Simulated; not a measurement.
# Ru6B4Ce2, PBE: a self-consistent calculation at fixed positions

Program: an electronic-structure code (development build), plane waves with its own PAW datasets. The cell matches entry 1510974 of the Crystallography Open Database, at 1.031 times its volume per atom.

## Input

Lengths are in Å, energies in eV and positions fractional. Keys for the starting density, mixing and convergence are left out.

```yaml
crystal:
  lattice:
    - [11.16858417, 0.0, 0.0]
    - [-2.79214604, 4.83613637, 0.0]
    - [0.0, 0.0, 3.02200427]
  atoms:
    - { symbol: Ru, position: [0.25, 0.0, 0.5] }
    - { symbol: Ru, position: [0.75, 0.0, 0.5] }
    - { symbol: Ru, position: [0.25, 0.5, 0.5] }
    - { symbol: Ru, position: [0.75, 0.5, 0.5] }
    - { symbol: Ru, position: [0.0, 0.5, 0.5] }
    - { symbol: Ru, position: [0.5, 0.5, 0.5] }
    - { symbol: B, position: [0.16665, 0.6667, 0.0] }
    - { symbol: B, position: [0.66665, 0.6667, 0.0] }
    - { symbol: B, position: [0.3333, 0.3333, 0.0] }
    - { symbol: B, position: [0.8333, 0.3333, 0.0] }
    - { symbol: Ce, position: [0.0, 0.0, 0.0] }
    - { symbol: Ce, position: [0.5, 0.0, 0.0] }
kpoints:
  mp_grid: { grid: [2, 4, 6], shift: [0.0, 0.0, 0.0] }
magnetization:
  spin_polarized: true
scf:
  occupations: { method: fermi_dirac }
hamiltonian:
  pseudopotentials: { kind: paw }
  xc: pbe
basis:
  ecutwfc: 420
```

## Result

- Free energy: -49053.0315 eV per cell, -4087.7526 eV per atom (its zero depends on the PAW datasets)
- Energy extrapolated to zero smearing: -49052.8497 eV per cell
- Valence electrons: 132
- k-points at the start of the run: 24
- Spin: collinear, with every site's spin moment under 0.01 μB

Electrons near each atom are the smooth valence density's integral over a sphere (radii in Å: Ru 1.40, B 1.15, Ce 1.40). The spheres may overlap, only waves up to 11 Å⁻¹ are summed, and the values aren't ionic charges.

| Atom | Electrons |
|---|---|
| Ru 1 | 15.45 |
| Ru 2 | 15.45 |
| Ru 3 | 15.45 |
| Ru 4 | 15.45 |
| Ru 5 | 15.45 |
| Ru 6 | 15.45 |
| B 7 | 3.10 |
| B 8 | 3.10 |
| B 9 | 3.10 |
| B 10 | 3.10 |
| Ce 11 | 9.46 |
| Ce 12 | 9.46 |

Long-wave Fourier components of the smooth valence density, as its integral over the cell times exp(-iG·r), in electrons:

| h k l | d, Å | Re | Im |
|---|---|---|---|
| 2 0 0 | 4.836 | -14.4 | 0.00 |
| 2 -1 0 | 4.836 | -14.4 | 0.00 |
| 0 1 0 | 4.836 | -14.4 | 0.00 |
| 0 0 1 | 3.022 | -43.4 | 0.00 |
| 4 -1 0 | 2.792 | -5.54 | 0.00 |
| 2 1 0 | 2.792 | -5.54 | 0.00 |
| 2 -2 0 | 2.792 | -5.54 | 0.00 |
| 2 0 1 | 2.563 | 20.9 | 0.00 |
| 2 0 -1 | 2.563 | 20.9 | 0.00 |
| 2 -1 1 | 2.563 | 20.9 | 0.00 |
| 2 -1 -1 | 2.563 | 20.9 | 0.00 |
| 0 1 1 | 2.563 | 20.9 | 0.00 |
| 0 1 -1 | 2.563 | 20.9 | 0.00 |
| 4 0 0 | 2.418 | 49.4 | 0.00 |

This state isn't known to be the ground state. An open f shell has many self-consistent states, and a run often ends in a higher one.
